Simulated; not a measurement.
# Rh3Ti3Ge3, r2SCAN: a self-consistent calculation at fixed positions

Program: an electronic-structure code (development build), plane waves with its own PAW datasets. The cell is a known structure type with other elements put in, at an estimated volume. It was generated, and needn't be a real material.

## Input

Lengths are in Å, energies in eV and positions fractional. Keys for the starting density, mixing and convergence are left out.

```yaml
crystal:
  lattice:
    - [6.532059, 0.0, 0.0]
    - [-3.26603, 5.656933, 0.0]
    - [0.0, 0.0, 3.66005]
  atoms:
    - { symbol: Rh, position: [0.2585, 0.0, 0.5] }
    - { symbol: Rh, position: [0.7415, 0.7415, 0.5] }
    - { symbol: Rh, position: [0.0, 0.2585, 0.5] }
    - { symbol: Ti, position: [0.5863, 0.0, 0.0] }
    - { symbol: Ti, position: [0.4137, 0.4137, 0.0] }
    - { symbol: Ti, position: [0.0, 0.5863, 0.0] }
    - { symbol: Ge, position: [0.33333, 0.66667, 0.5] }
    - { symbol: Ge, position: [0.66667, 0.33333, 0.5] }
    - { symbol: Ge, position: [0.0, 0.0, 0.0] }
kpoints:
  mp_grid: { grid: [3, 3, 5], shift: [0.0, 0.0, 0.5] }
magnetization:
  spin_polarized: false
scf:
  occupations: { method: fermi_dirac }
  lower_state_search: "off"
hamiltonian:
  pseudopotentials: { kind: paw }
  xc: r2scan
basis:
  ecutwfc: 500
```

## Result

- Free energy: -39674.9855 eV per cell, -4408.3317 eV per atom (its zero depends on the PAW datasets)
- Energy extrapolated to zero smearing: -39674.8283 eV per cell
- Valence electrons: 129
- k-points at the start of the run: 9
- Spin: not polarised

Electrons near each atom are the smooth valence density's integral over a sphere (radii in Å: Rh 1.40, Ti 1.40, Ge 1.40). The spheres may overlap, only waves up to 11 Å⁻¹ are summed, and the values aren't ionic charges.

| Atom | Electrons |
|---|---|
| Rh 1 | 16.57 |
| Rh 2 | 16.57 |
| Rh 3 | 16.57 |
| Ti 4 | 10.85 |
| Ti 5 | 10.85 |
| Ti 6 | 10.85 |
| Ge 7 | 13.59 |
| Ge 8 | 13.59 |
| Ge 9 | 13.63 |

Long-wave Fourier components of the smooth valence density, as the integral over the cell of the density times exp(-iG·r), in electrons:

| h k l | d, Å | Re | Im |
|---|---|---|---|
| 0 1 0 | 5.657 | 5.93 | 0.00 |
| 1 0 0 | 5.657 | 5.93 | 0.00 |
| 1 -1 0 | 5.657 | 5.93 | 0.00 |
| 0 0 1 | 3.660 | -22.8 | 0.00 |
| 1 1 0 | 3.266 | 8.19 | -9.41 |
| 1 -2 0 | 3.266 | 8.19 | -9.41 |
| 2 -1 0 | 3.266 | 8.19 | 9.41 |
| 0 1 1 | 3.073 | 4.63 | 0.00 |
| 0 1 -1 | 3.073 | 4.63 | 0.00 |
| 1 0 1 | 3.073 | 4.63 | 0.00 |
| 1 0 -1 | 3.073 | 4.63 | 0.00 |
| 1 -1 1 | 3.073 | 4.63 | 0.00 |
| 1 -1 -1 | 3.073 | 4.63 | 0.00 |
| 0 2 0 | 2.829 | 3.15 | 0.00 |

This state isn't known to be the ground state.
